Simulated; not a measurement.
# LuNaS2Se, r2SCAN: a self-consistent calculation at fixed positions

Program: an electronic-structure code (development build), plane waves with its own PAW datasets. The cell is a crystal's, with a point defect. It was generated, and needn't be a real material.

## Input

Lengths are in Å, energies in eV and positions fractional. Keys for the starting density, mixing and convergence are left out.

```yaml
crystal:
  lattice:
    - [4.180937, 0.058615, -0.079509]
    - [-2.039707, 3.716401, 0.058757]
    - [-0.169049, -2.459821, 6.935522]
  atoms:
    - { symbol: Lu, position: [0.483965, 0.011831, 0.490091] }
    - { symbol: Na, position: [0.991222, 0.008036, 0.996336] }
    - { symbol: S, position: [0.22955, 0.483446, 0.714081] }
    - { symbol: S, position: [0.751742, 0.489094, 0.272441] }
    - { symbol: Se, position: [0.469161, 0.946487, 0.879981] }
kpoints:
  mp_grid: { grid: [5, 5, 3], shift: [0.0, 0.0, 0.5] }
magnetization:
  spin_polarized: false
scf:
  occupations: { method: fermi_dirac, width: 0.0297 }
  lower_state_search: "off"
hamiltonian:
  pseudopotentials: { kind: paw }
  xc: r2scan
basis:
  ecutwfc: 500
```

## Result

- Free energy: -23523.3839 eV per cell, -4704.6768 eV per atom (its zero depends on the PAW datasets)
- Energy extrapolated to zero smearing: -23523.3839 eV per cell
- Valence electrons: 62
- k-points at the start of the run: 38
- Spin: not polarised

Electrons near each atom are the smooth valence density's integral over a sphere (radii in Å: Lu 1.40, Na 1.40, S 1.32, Se 1.40). The spheres may overlap, only waves up to 11 Å⁻¹ are summed, and the values aren't ionic charges.

| Atom | Electrons |
|---|---|
| Lu 1 | 22.66 |
| Na 2 | 8.84 |
| S 3 | 6.31 |
| S 4 | 5.31 |
| Se 5 | 16.12 |

Long-wave Fourier components of the smooth valence density, as its integral over the cell times exp(-iG·r), in electrons:

| h k l | d, Å | Re | Im |
|---|---|---|---|
| 0 0 1 | 6.944 | -5.58 | 8.73 |
| 0 1 -1 | 3.678 | 0.80 | -2.98 |
| 1 0 0 | 3.618 | -23.1 | -3.73 |
| 1 -1 0 | 3.576 | -23.7 | -0.87 |
| 0 1 0 | 3.536 | 30.3 | 1.48 |
| 1 0 -1 | 3.512 | 8.77 | 7.21 |
| 0 0 2 | 3.472 | 20.0 | 14.0 |
| 1 -1 1 | 3.367 | 8.87 | -1.62 |
| 0 1 -2 | 3.024 | 32.8 | -14.1 |
| 1 -1 -1 | 3.020 | 22.2 | 10.8 |
| 1 0 1 | 2.972 | 22.1 | -5.08 |
| 1 0 -2 | 2.804 | -11.2 | 10.4 |
| 0 1 1 | 2.801 | -3.69 | 9.55 |
| 1 -1 2 | 2.676 | -9.33 | -13.5 |

This state isn't known to be the ground state.
